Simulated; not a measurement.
# Zr6N8, a composed functional: a self-consistent calculation at fixed positions

Program: an electronic-structure code (development build), plane waves with its own PAW datasets. The cell is a known structure type with other elements put in, then strained and with its atoms displaced. It was generated, and needn't be a real material.

## Input

Lengths are in Å, energies in eV and positions fractional. Keys for the starting density, mixing and convergence are left out.

```yaml
crystal:
  lattice:
    - [-3.311462, 3.260513, 3.298014]
    - [3.217987, -3.322032, 3.266057]
    - [3.323117, 3.333687, -3.359533]
  atoms:
    - { symbol: Zr, position: [0.277229, 0.620708, 0.361089] }
    - { symbol: Zr, position: [0.363427, 0.244832, 0.578196] }
    - { symbol: Zr, position: [0.740282, 0.908923, 0.140265] }
    - { symbol: Zr, position: [0.097594, 0.742232, 0.853936] }
    - { symbol: Zr, position: [0.64755, 0.367599, 0.271958] }
    - { symbol: Zr, position: [0.889643, 0.127917, 0.754785] }
    - { symbol: "N", position: [0.103559, 0.134923, 0.119265] }
    - { symbol: "N", position: [0.90303, 0.541234, 0.035776] }
    - { symbol: "N", position: [0.527653, 0.01598, 0.407829] }
    - { symbol: "N", position: [0.999342, 0.919095, 0.498443] }
    - { symbol: "N", position: [0.389004, 0.454943, 0.990717] }
    - { symbol: "N", position: [0.601878, 0.59467, 0.586373] }
    - { symbol: "N", position: [0.029802, 0.409345, 0.532643] }
    - { symbol: "N", position: [0.441832, 0.980787, 0.822519] }
kpoints:
  mp_grid: { grid: [4, 4, 4], shift: [0.5, 0.0, 0.0] }
magnetization:
  spin_polarized: false
scf:
  occupations: { method: fermi_dirac }
  lower_state_search: "off"
hamiltonian:
  pseudopotentials: { kind: paw }
  xc: { exchange: { b88: 0.41, rpbe: 0.59 }, correlation: lda }
basis:
  ecutwfc: 420
```

## Result

- Free energy: -28574.5788 eV per cell, -2041.0413 eV per atom (its zero depends on the PAW datasets)
- Energy extrapolated to zero smearing: -28574.5781 eV per cell
- Valence electrons: 112
- k-points at the start of the run: 32
- Spin: not polarised

Electrons near each atom are the smooth valence density's integral over a sphere (radii in Å: Zr 1.40, N 1.02). The spheres may overlap, only waves up to 11 Å⁻¹ are summed, and the values aren't ionic charges.

| Atom | Electrons |
|---|---|
| Zr 1 | 10.87 |
| Zr 2 | 10.94 |
| Zr 3 | 10.57 |
| Zr 4 | 10.81 |
| Zr 5 | 10.80 |
| Zr 6 | 10.89 |
| N 7 | 5.24 |
| N 8 | 5.06 |
| N 9 | 5.29 |
| N 10 | 5.23 |
| N 11 | 5.06 |
| N 12 | 5.37 |
| N 13 | 5.26 |
| N 14 | 5.06 |

Long-wave Fourier components of the smooth valence density, as its integral over the cell times exp(-iG·r), in electrons:

| h k l | d, Å | Re | Im |
|---|---|---|---|
| 1 0 -1 | 4.699 | 1.66 | -2.79 |
| 0 1 -1 | 4.695 | 2.11 | 0.48 |
| 0 0 1 | 4.650 | -5.63 | -1.29 |
| 1 -1 0 | 4.636 | 1.39 | 1.40 |
| 1 0 0 | 4.608 | 1.36 | -0.94 |
| 0 1 0 | 4.567 | 0.66 | -3.08 |
| 1 -1 1 | 3.297 | 1.48 | -0.58 |
| 1 1 -1 | 3.281 | -2.57 | 1.69 |
| 1 -1 -1 | 3.269 | -2.89 | 0.63 |
| 1 1 -2 | 2.724 | -6.25 | -9.44 |
| 0 1 -2 | 2.719 | 2.43 | 3.47 |
| 1 0 -2 | 2.712 | -7.73 | -5.68 |
| 2 -1 -1 | 2.689 | -2.86 | 8.29 |
| 2 0 -1 | 2.687 | 5.88 | -10.7 |

This state isn't known to be the ground state.
